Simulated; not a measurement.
# CoCs2F6, LDA +U: a self-consistent calculation at fixed positions

Program: an electronic-structure code (development build), plane waves with its own PAW datasets. The cell is a known structure type with other elements put in, at an estimated volume. It was generated, and needn't be a real material.

## Input

Lengths are in Å, energies in eV and positions fractional. Keys for the starting density, mixing and convergence are left out.

```yaml
crystal:
  lattice:
    - [0.0, 4.46759225, 4.46759225]
    - [4.46759225, 0.0, 4.46759225]
    - [4.46759225, 4.46759225, 0.0]
  atoms:
    - { symbol: Co, position: [0.0, 0.0, 0.0], spin: 5.0 }
    - { symbol: Cs, position: [0.25, 0.25, 0.25] }
    - { symbol: Cs, position: [0.75, 0.75, 0.75] }
    - { symbol: F, position: [0.795394879, 0.204605121, 0.204605121] }
    - { symbol: F, position: [0.204605121, 0.795394879, 0.795394879] }
    - { symbol: F, position: [0.204605121, 0.795394879, 0.204605121] }
    - { symbol: F, position: [0.795394879, 0.204605121, 0.795394879] }
    - { symbol: F, position: [0.204605121, 0.204605121, 0.795394879] }
    - { symbol: F, position: [0.795394879, 0.795394879, 0.204605121] }
kpoints:
  mp_grid: { grid: [4, 4, 4], shift: [0.0, 0.0, 0.0] }
magnetization:
  spin_polarized: true
scf:
  occupations: { method: fermi_dirac, width: 0.0303 }
hamiltonian:
  pseudopotentials: { kind: paw }
  xc: lda
  hubbard:
    projectors: all-electron-ortho-atomic
    sites: [{ species: Co, l: d, u_eff: 3.37 }]
basis:
  ecutwfc: 420
```

## Result

- Free energy: -20836.8916 eV per cell, -2315.2102 eV per atom (its zero depends on the PAW datasets)
- Energy extrapolated to zero smearing: -20836.8916 eV per cell
- Valence electrons: 77
- k-points at the start of the run: 36 (the crystal's symmetry wasn't imposed)
- Spin: collinear
- Total spin moment of the cell: about 1.0 μB

Electrons near each atom are the smooth valence density's integral over a sphere (radii in Å: Co 1.39, Cs 1.40, F 0.96). The spheres may overlap, only waves up to 11 Å⁻¹ are summed, and the values aren't ionic charges. The spin moments are the program's own, from other spheres that don't overlap.

| Atom | Electrons | Spin moment, μB |
|---|---|---|
| Co 1 | 18.30 | 0.87 |
| Cs 2 | 6.64 | 0.00 |
| Cs 3 | 6.64 | 0.00 |
| F 4 | 6.64 | 0.01 |
| F 5 | 6.64 | 0.01 |
| F 6 | 6.64 | 0.01 |
| F 7 | 6.64 | 0.01 |
| F 8 | 6.64 | 0.01 |
| F 9 | 6.64 | 0.01 |

Eigenvalues of the Hubbard occupation matrices (spin up; spin down):

- Co 1 3d: 0.48 0.48 1.00 1.00 1.00; 0.24 0.39 0.39 1.00 1.00

Long-wave Fourier components of the smooth valence density, as its integral over the cell times exp(-iG·r), in electrons:

| h k l | d, Å | Re | Im |
|---|---|---|---|
| 0 0 1 | 5.159 | 25.8 | 0.00 |
| 0 1 0 | 5.159 | 25.8 | 0.00 |
| 1 0 0 | 5.159 | 25.8 | 0.00 |
| 1 1 1 | 5.159 | 25.8 | 0.00 |
| 0 1 1 | 4.468 | 18.3 | 0.00 |
| 1 0 1 | 4.468 | 18.3 | 0.00 |
| 1 1 0 | 4.468 | 18.3 | 0.00 |
| 0 1 -1 | 3.159 | 11.5 | 0.00 |
| 1 0 -1 | 3.159 | 11.5 | 0.00 |
| 1 1 2 | 3.159 | 11.5 | 0.00 |
| 1 2 1 | 3.159 | 11.5 | 0.00 |
| 1 -1 0 | 3.159 | 11.5 | 0.00 |
| 2 1 1 | 3.159 | 11.5 | 0.00 |
| 1 1 -1 | 2.694 | 9.54 | 0.00 |

This state isn't known to be the ground state.
